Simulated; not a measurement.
# H3CaNi, PBE: a self-consistent calculation at fixed positions

Program: an electronic-structure code (development build), plane waves with its own PAW datasets. The cell matches entry 1528847 of the Crystallography Open Database, at 1.019 times its volume per atom.

## Input

Lengths are in Å, energies in eV and positions fractional. Keys for the starting density, mixing and convergence are left out.

```yaml
crystal:
  lattice:
    - [3.572873, 0.0, 0.0]
    - [0.0, 3.572873, 0.0]
    - [0.0, 0.0, 3.572873]
  atoms:
    - { symbol: H, position: [0.5, 0.0, 0.0] }
    - { symbol: H, position: [0.0, 0.5, 0.0] }
    - { symbol: H, position: [0.0, 0.0, 0.5] }
    - { symbol: Ca, position: [0.5, 0.5, 0.5] }
    - { symbol: Ni, position: [0.0, 0.0, 0.0] }
kpoints:
  mp_grid: { grid: [5, 5, 5], shift: [0.0, 0.0, 0.0] }
magnetization:
  spin_polarized: false
scf:
  occupations: { method: gaussian, width: 0.0294 }
  lower_state_search: "off"
hamiltonian:
  pseudopotentials: { kind: paw }
  xc: pbe
basis:
  ecutwfc: 420
```

## Result

- Free energy: -7706.3658 eV per cell, -1541.2732 eV per atom (its zero depends on the PAW datasets)
- Energy extrapolated to zero smearing: -7706.3641 eV per cell
- Valence electrons: 31
- k-points at the start of the run: 10
- Spin: not polarised

Electrons near each atom are the smooth valence density's integral over a sphere (radii in Å: H 0.66, Ca 1.40, Ni 1.38). The spheres may overlap, only waves up to 11 Å⁻¹ are summed, and the values aren't ionic charges.

| Atom | Electrons |
|---|---|
| H 1 | 0.67 |
| H 2 | 0.67 |
| H 3 | 0.67 |
| Ca 4 | 8.56 |
| Ni 5 | 17.85 |

Long-wave Fourier components of the smooth valence density, as its integral over the cell times exp(-iG·r), in electrons:

| h k l | d, Å | Re | Im |
|---|---|---|---|
| 0 0 1 | 3.573 | 9.05 | 0.00 |
| 0 1 0 | 3.573 | 9.05 | 0.00 |
| 1 0 0 | 3.573 | 9.05 | 0.00 |
| 0 1 1 | 2.526 | 16.6 | 0.00 |
| 0 1 -1 | 2.526 | 16.6 | 0.00 |
| 1 0 1 | 2.526 | 16.6 | 0.00 |
| 1 0 -1 | 2.526 | 16.6 | 0.00 |
| 1 1 0 | 2.526 | 16.6 | 0.00 |
| 1 -1 0 | 2.526 | 16.6 | 0.00 |
| 1 1 1 | 2.063 | 5.57 | 0.00 |
| 1 1 -1 | 2.063 | 5.57 | 0.00 |
| 1 -1 1 | 2.063 | 5.57 | 0.00 |
| 1 -1 -1 | 2.063 | 5.57 | 0.00 |
| 0 0 2 | 1.786 | 13.5 | 0.00 |

This state isn't known to be the ground state.
